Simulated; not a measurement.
# Fe4Yb2, PBE +U with spin-orbit coupling: a self-consistent calculation at fixed positions

Program: an electronic-structure code (development build), plane waves with its own PAW datasets. The cell is strained, with displaced atoms. It was generated, and needn't be a real material.

## Input

Lengths are in Å, energies in eV and positions fractional. Keys for the starting density, mixing and convergence are left out.

```yaml
crystal:
  lattice:
    - [0.068133, 3.530798, 3.577692]
    - [3.560322, 0.003592, 3.642233]
    - [3.52182, 3.556837, 0.042094]
  atoms:
    - { symbol: Fe, position: [0.62895, 0.647109, 0.599646] }
    - { symbol: Fe, position: [0.149353, 0.616942, 0.603705] }
    - { symbol: Fe, position: [0.598957, 0.614616, 0.166598] }
    - { symbol: Fe, position: [0.636286, 0.126637, 0.609088] }
    - { symbol: Yb, position: [0.010748, 0.000267, 0.997327] }
    - { symbol: Yb, position: [0.257408, 0.218782, 0.244238] }
kpoints:
  mp_grid: { grid: [5, 4, 5], shift: [0.5, 0.5, 0.5] }
magnetization:
  noncollinear: true
  spin_orbit: true
scf:
  occupations: { method: fermi_dirac }
hamiltonian:
  pseudopotentials: { kind: paw_fr }
  xc: pbe
  hubbard:
    projectors: all-electron-ortho-atomic
    sites: [{ species: Fe, l: d, u: 6.48, j: 0.45 }]
basis:
  ecutwfc: 420
```

## Result

- Free energy: -45522.5423 eV per cell, -7587.0904 eV per atom (its zero depends on the PAW datasets)
- Energy extrapolated to zero smearing: -45522.3719 eV per cell
- Valence electrons: 112
- k-points at the start of the run: 50
- Spin: spinor wavefunctions, with every site's spin moment under 0.01 μB

Electrons near each atom are the smooth valence density's integral over a sphere (radii in Å: Fe 1.40, Yb 1.40). The spheres may overlap, only waves up to 11 Å⁻¹ are summed, and the values aren't ionic charges.

| Atom | Electrons |
|---|---|
| Fe 1 | 15.96 |
| Fe 2 | 16.06 |
| Fe 3 | 16.09 |
| Fe 4 | 15.98 |
| Yb 5 | 22.25 |
| Yb 6 | 22.28 |

Eigenvalues of the Hubbard occupation matrices (spin and orbital together):

- Fe 1 3d: 0.07 0.07 0.74 0.74 0.88 0.88 0.89 0.89 0.91 0.91
- Fe 2 3d: 0.08 0.08 0.74 0.74 0.87 0.87 0.89 0.89 0.91 0.91
- Fe 3 3d: 0.08 0.08 0.77 0.77 0.86 0.86 0.88 0.88 0.91 0.91
- Fe 4 3d: 0.07 0.07 0.78 0.78 0.86 0.86 0.89 0.89 0.90 0.90

Long-wave Fourier components of the smooth valence density, as its integral over the cell times exp(-iG·r), in electrons:

| h k l | d, Å | Re | Im |
|---|---|---|---|
| 1 1 1 | 4.138 | -3.03 | -1.20 |
| 0 1 0 | 4.131 | 4.35 | -0.02 |
| 0 0 1 | 4.073 | -5.18 | -6.04 |
| 1 0 0 | 4.033 | -2.64 | -3.68 |
| 1 1 0 | 3.588 | 3.28 | -3.56 |
| 1 0 1 | 3.542 | 3.49 | -0.69 |
| 0 1 1 | 3.506 | 4.35 | -3.93 |
| 1 2 1 | 2.546 | 28.3 | 7.25 |
| 0 1 -1 | 2.529 | 29.1 | -4.02 |
| 2 1 1 | 2.512 | 28.7 | 2.64 |
| 1 1 2 | 2.502 | 28.9 | 6.98 |
| 1 -1 0 | 2.481 | 28.4 | 0.43 |
| 1 0 -1 | 2.470 | 29.6 | -7.29 |
| 1 2 0 | 2.177 | 21.2 | 23.2 |

A later search on this cell and these settings reached a state 1360 meV per atom lower, so the state above isn't the ground state.
